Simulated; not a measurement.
# Ga14Tl2, RPBE: a self-consistent calculation at fixed positions

Program: an electronic-structure code (development build), plane waves with its own PAW datasets. The cell is a known structure type with other elements put in, then strained and with its atoms displaced. It was generated, and needn't be a real material.

## Input

Lengths are in Å, energies in eV and positions fractional. Keys for the starting density, mixing and convergence are left out.

```yaml
crystal:
  lattice:
    - [5.381708, 3.113197, 0.051119]
    - [5.356513, -3.069575, 0.059]
    - [-1.886975, -3.087262, -8.963342]
  atoms:
    - { symbol: Ga, position: [0.755064, 0.183473, 0.555821] }
    - { symbol: Ga, position: [0.289603, 0.826874, 0.419296] }
    - { symbol: Ga, position: [0.592669, 0.475862, 0.13304] }
    - { symbol: Ga, position: [0.446138, 0.537188, 0.861695] }
    - { symbol: Ga, position: [0.483266, 0.195622, 0.267819] }
    - { symbol: Ga, position: [0.541846, 0.769727, 0.723271] }
    - { symbol: Ga, position: [0.522979, 0.198734, 0.725829] }
    - { symbol: Ga, position: [0.10437, 0.198173, 0.287963] }
    - { symbol: Ga, position: [0.504355, 0.786301, 0.273505] }
    - { symbol: Ga, position: [0.958089, 0.781176, 0.735503] }
    - { symbol: Tl, position: [0.107318, 0.194689, 0.896439] }
    - { symbol: Tl, position: [0.854854, 0.821812, 0.074672] }
    - { symbol: Ga, position: [0.839655, 0.816569, 0.438218] }
    - { symbol: Ga, position: [0.768113, 0.57913, 0.577479] }
    - { symbol: Ga, position: [0.147285, 0.178045, 0.554023] }
    - { symbol: Ga, position: [0.261499, 0.412537, 0.419912] }
kpoints:
  mp_grid: { grid: [4, 4, 2], shift: [0.0, 0.0, 0.5] }
magnetization:
  spin_polarized: false
scf:
  occupations: { method: fermi_dirac }
  lower_state_search: "off"
hamiltonian:
  pseudopotentials: { kind: paw }
  xc: rpbe
basis:
  ecutwfc: 420
```

## Result

- Free energy: -75951.2280 eV per cell, -4746.9517 eV per atom (its zero depends on the PAW datasets)
- Energy extrapolated to zero smearing: -75951.1872 eV per cell
- Valence electrons: 208
- k-points at the start of the run: 16
- Spin: not polarised

Electrons near each atom are the smooth valence density's integral over a sphere (radii in Å: Ga 1.40, Tl 1.40). The spheres may overlap, only waves up to 11 Å⁻¹ are summed, and the values aren't ionic charges.

| Atom | Electrons |
|---|---|
| Ga 1 | 12.48 |
| Ga 2 | 12.66 |
| Ga 3 | 12.17 |
| Ga 4 | 12.27 |
| Ga 5 | 12.42 |
| Ga 6 | 12.44 |
| Ga 7 | 12.29 |
| Ga 8 | 12.74 |
| Ga 9 | 12.69 |
| Ga 10 | 12.32 |
| Tl 11 | 11.18 |
| Tl 12 | 11.16 |
| Ga 13 | 12.57 |
| Ga 14 | 12.70 |
| Ga 15 | 12.56 |
| Ga 16 | 12.58 |

Long-wave Fourier components of the smooth valence density, as its integral over the cell times exp(-iG·r), in electrons:

| h k l | d, Å | Re | Im |
|---|---|---|---|
| 0 0 1 | 8.948 | -42.0 | -0.21 |
| 1 0 -1 | 5.280 | 4.93 | -2.82 |
| 0 1 0 | 5.248 | 2.63 | 1.04 |
| 1 1 0 | 5.244 | -8.91 | -6.75 |
| 1 1 -1 | 5.019 | 20.6 | -2.11 |
| 1 0 0 | 4.978 | -19.7 | 4.66 |
| 0 1 1 | 4.940 | -15.7 | -0.47 |
| 0 0 2 | 4.474 | -14.6 | 6.33 |
| 1 0 -2 | 4.212 | -8.73 | 4.97 |
| 0 1 -1 | 4.203 | -5.92 | 6.63 |
| 1 1 1 | 4.152 | 7.05 | 7.31 |
| 1 1 -2 | 3.834 | 10.1 | -0.56 |
| 1 0 1 | 3.785 | -20.7 | 7.95 |
| 0 1 2 | 3.763 | -8.06 | 0.24 |

This state isn't known to be the ground state.
